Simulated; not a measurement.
# F2Hg2Cu2, HSE06: a self-consistent calculation at fixed positions

Program: an electronic-structure code (development build), plane waves with its own PAW datasets. The cell is a known structure type with other elements put in, at an estimated volume. It was generated, and needn't be a real material.

## Input

Lengths are in Å, energies in eV and positions fractional. Keys for the starting density, mixing and convergence are left out.

```yaml
crystal:
  lattice:
    - [-4.51533616, 0.0, 0.0]
    - [0.0, 0.0, 5.23711547]
    - [0.0, 4.54463293, 2.61855724]
  atoms:
    - { symbol: F, position: [0.75, 0.1337, 0.7342] }
    - { symbol: F, position: [0.25, 0.8679, 0.2658] }
    - { symbol: Hg, position: [0.75, 0.6725, 0.655] }
    - { symbol: Hg, position: [0.25, 0.3275, 0.345] }
    - { symbol: Cu, position: [0.0, 0.0062, 0.0], spin: 1.0 }
    - { symbol: Cu, position: [0.5, 0.0062, 0.0], spin: 1.0 }
kpoints:
  mp_grid: { grid: [2, 2, 2], shift: [0, 0, 0] }
magnetization:
  spin_polarized: true
scf:
  occupations: { method: fermi_dirac }
hamiltonian:
  pseudopotentials: { kind: paw }
  xc: hse06
total_charge: -1
basis:
  ecutwfc: 420
```

## Result

The hybrid ran on the mesh above. Its free energy and density were then corrected to a 4×4×4 mesh, by adding the change that a PBE run showed between the two meshes.

- Free energy: -42481.5345 eV per cell, -7080.2558 eV per atom (its zero depends on the PAW datasets)
- Valence electrons: 93
- k-points at the start of the run: 6
- Spin: collinear
- Total spin moment of the cell: about 0.4 μB

Electrons near each atom are the smooth valence density's integral over a sphere (radii in Å: F 0.96, Hg 1.40, Cu 1.40). The spheres may overlap, only waves up to 11 Å⁻¹ are summed, and the values aren't ionic charges. The spin moments are the program's own, from other spheres that don't overlap.

| Atom | Electrons | Spin moment, μB |
|---|---|---|
| F 1 | 7.03 | 0.01 |
| F 2 | 7.03 | 0.01 |
| Hg 3 | 18.64 | 0.01 |
| Hg 4 | 18.64 | 0.01 |
| Cu 5 | 20.50 | 0.04 |
| Cu 6 | 20.50 | 0.04 |

Long-wave Fourier components of the smooth valence density, as its integral over the cell times exp(-iG·r), in electrons:

| h k l | d, Å | Re | Im |
|---|---|---|---|
| 0 0 1 | 4.545 | 14.1 | 0.00 |
| 0 1 0 | 4.538 | 26.6 | -1.34 |
| 0 1 1 | 4.538 | 26.6 | -1.34 |
| 1 0 1 | 3.203 | -32.9 | 0.00 |
| 1 0 -1 | 3.203 | 32.9 | 0.00 |
| 1 1 0 | 3.201 | -15.1 | -0.04 |
| 1 -1 0 | 3.201 | 15.1 | -0.04 |
| 1 1 1 | 3.201 | 15.1 | 0.04 |
| 1 -1 -1 | 3.201 | -15.1 | 0.04 |
| 0 1 2 | 2.623 | 41.2 | -1.03 |
| 0 1 -1 | 2.623 | 41.2 | -1.03 |
| 0 2 1 | 2.619 | 59.4 | -2.22 |
| 0 0 2 | 2.272 | 9.43 | 0.00 |
| 0 2 0 | 2.269 | 13.6 | -1.94 |

This state isn't known to be the ground state.
